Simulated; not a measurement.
# BeBi2EuO4, a composed functional: a self-consistent calculation at fixed positions

Program: an electronic-structure code (development build), plane waves with its own PAW datasets. The cell is a known structure type with other elements put in, at an estimated volume. It was generated, and needn't be a real material.

## Input

Lengths are in Å, energies in eV and positions fractional. Keys for the starting density, mixing and convergence are left out.

```yaml
crystal:
  lattice:
    - [3.69792051, 0.0, 0.0]
    - [0.0, 3.69792051, 0.0]
    - [0.0, 0.0, 8.70071066]
  atoms:
    - { symbol: Be, position: [0.0, 0.0, 0.5] }
    - { symbol: Bi, position: [0.5, 0.5, 0.7257] }
    - { symbol: Bi, position: [0.5, 0.5, 0.2743] }
    - { symbol: Eu, position: [0.0, 0.0, 0.0] }
    - { symbol: O, position: [0.5, 0.0, 0.847] }
    - { symbol: O, position: [0.0, 0.5, 0.847] }
    - { symbol: O, position: [0.5, 0.0, 0.153] }
    - { symbol: O, position: [0.0, 0.5, 0.153] }
kpoints:
  mp_grid: { grid: [5, 5, 2], shift: [0.5, 0.5, 0.5] }
magnetization:
  spin_polarized: false
scf:
  occupations: { method: fermi_dirac }
  lower_state_search: "off"
hamiltonian:
  pseudopotentials: { kind: paw }
  xc:
    exchange: { pbe: { weight: 1.0, kappa: 0.652, mu: 0.1474 } }
    correlation: { pbe: { weight: 1.0, beta: 0.0377 } }
basis:
  ecutwfc: 420
```

## Result

- Free energy: -35615.3335 eV per cell, -4451.9167 eV per atom (its zero depends on the PAW datasets)
- Energy extrapolated to zero smearing: -35614.9519 eV per cell
- Valence electrons: 73
- k-points at the start of the run: 6
- Spin: not polarised

Electrons near each atom are the smooth valence density's integral over a sphere (radii in Å: Be 1.31, Bi 1.40, Eu 1.40, O 0.95). The spheres may overlap, only waves up to 11 Å⁻¹ are summed, and the values aren't ionic charges.

| Atom | Electrons |
|---|---|
| Be 1 | 1.25 |
| Bi 2 | 13.02 |
| Bi 3 | 13.02 |
| Eu 4 | 15.16 |
| O 5 | 5.79 |
| O 6 | 5.79 |
| O 7 | 5.79 |
| O 8 | 5.79 |

Long-wave Fourier components of the smooth valence density, as its integral over the cell times exp(-iG·r), in electrons:

| h k l | d, Å | Re | Im |
|---|---|---|---|
| 0 0 1 | 8.701 | 23.1 | 0.00 |
| 0 0 2 | 4.350 | -13.8 | 0.00 |
| 0 1 0 | 3.698 | -6.75 | 0.00 |
| 1 0 0 | 3.698 | -6.75 | 0.00 |
| 0 1 1 | 3.403 | 13.0 | 0.00 |
| 0 1 -1 | 3.403 | 13.0 | 0.00 |
| 1 0 1 | 3.403 | 13.0 | 0.00 |
| 1 0 -1 | 3.403 | 13.0 | 0.00 |
| 0 0 3 | 2.900 | -1.38 | 0.00 |
| 0 1 2 | 2.818 | 23.4 | 0.00 |
| 0 1 -2 | 2.818 | 23.4 | 0.00 |
| 1 0 2 | 2.818 | 23.4 | 0.00 |
| 1 0 -2 | 2.818 | 23.4 | 0.00 |
| 1 1 0 | 2.615 | 5.61 | 0.00 |

This state isn't known to be the ground state.
